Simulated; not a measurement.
# Ca2N, PBE0: a self-consistent calculation at fixed positions

Program: an electronic-structure code (development build), plane waves with its own PAW datasets. The cell matches entry 2200084 of the Crystallography Open Database, at 0.982 times its volume per atom.

## Input

Lengths are in Å, energies in eV and positions fractional. Keys for the starting density, mixing and convergence are left out.

```yaml
crystal:
  lattice:
    - [1.802697, 3.122361, 0.0]
    - [-1.802697, 3.122361, 0.0]
    - [-1.802697, 1.040784, 6.286153]
  atoms:
    - { symbol: Ca, position: [0.26631, 0.46738, 0.79893] }
    - { symbol: Ca, position: [0.73369, 0.53262, 0.20107] }
    - { symbol: "N", position: [0.0, 0.0, 0.9999] }
kpoints:
  mp_grid: { grid: [4, 4, 2], shift: [0, 0, 0] }
magnetization:
  spin_polarized: false
scf:
  occupations: { method: fermi_dirac }
hamiltonian:
  pseudopotentials: { kind: paw }
  xc: pbe0
basis:
  ecutwfc: 420
```

## Result

The hybrid ran on the mesh above. Its free energy and density were then corrected to a 6×6×3 mesh, by adding the change that a PBE run showed between the two meshes.

- Free energy: -4021.7934 eV per cell, -1340.5978 eV per atom (its zero depends on the PAW datasets)
- Valence electrons: 25
- k-points at the start of the run: 14
- Spin: not polarised

Electrons near each atom are the smooth valence density's integral over a sphere (radii in Å: Ca 1.40, N 1.02). The spheres may overlap, only waves up to 11 Å⁻¹ are summed, and the values aren't ionic charges.

| Atom | Electrons |
|---|---|
| Ca 1 | 8.54 |
| Ca 2 | 8.54 |
| N 3 | 4.78 |

Long-wave Fourier components of the smooth valence density, as its integral over the cell times exp(-iG·r), in electrons:

| h k l | d, Å | Re | Im |
|---|---|---|---|
| 0 0 1 | 6.286 | 9.98 | 0.00 |
| 0 0 2 | 3.143 | -5.66 | 0.00 |
| 0 1 1 | 3.080 | 2.57 | 0.00 |
| 1 0 0 | 3.080 | 2.56 | 0.00 |
| 1 1 0 | 3.080 | 2.56 | 0.00 |
| 0 1 0 | 2.964 | -7.40 | 0.00 |
| 1 0 -1 | 2.964 | -7.38 | 0.00 |
| 1 1 1 | 2.964 | -7.38 | 0.00 |
| 1 1 -1 | 2.603 | 12.2 | 0.00 |
| 1 0 1 | 2.603 | 12.2 | 0.00 |
| 0 1 2 | 2.603 | 12.2 | 0.00 |
| 0 1 -1 | 2.405 | -1.79 | 0.00 |
| 1 0 -2 | 2.405 | -1.79 | 0.00 |
| 1 1 2 | 2.405 | -1.79 | 0.00 |

This state isn't known to be the ground state.
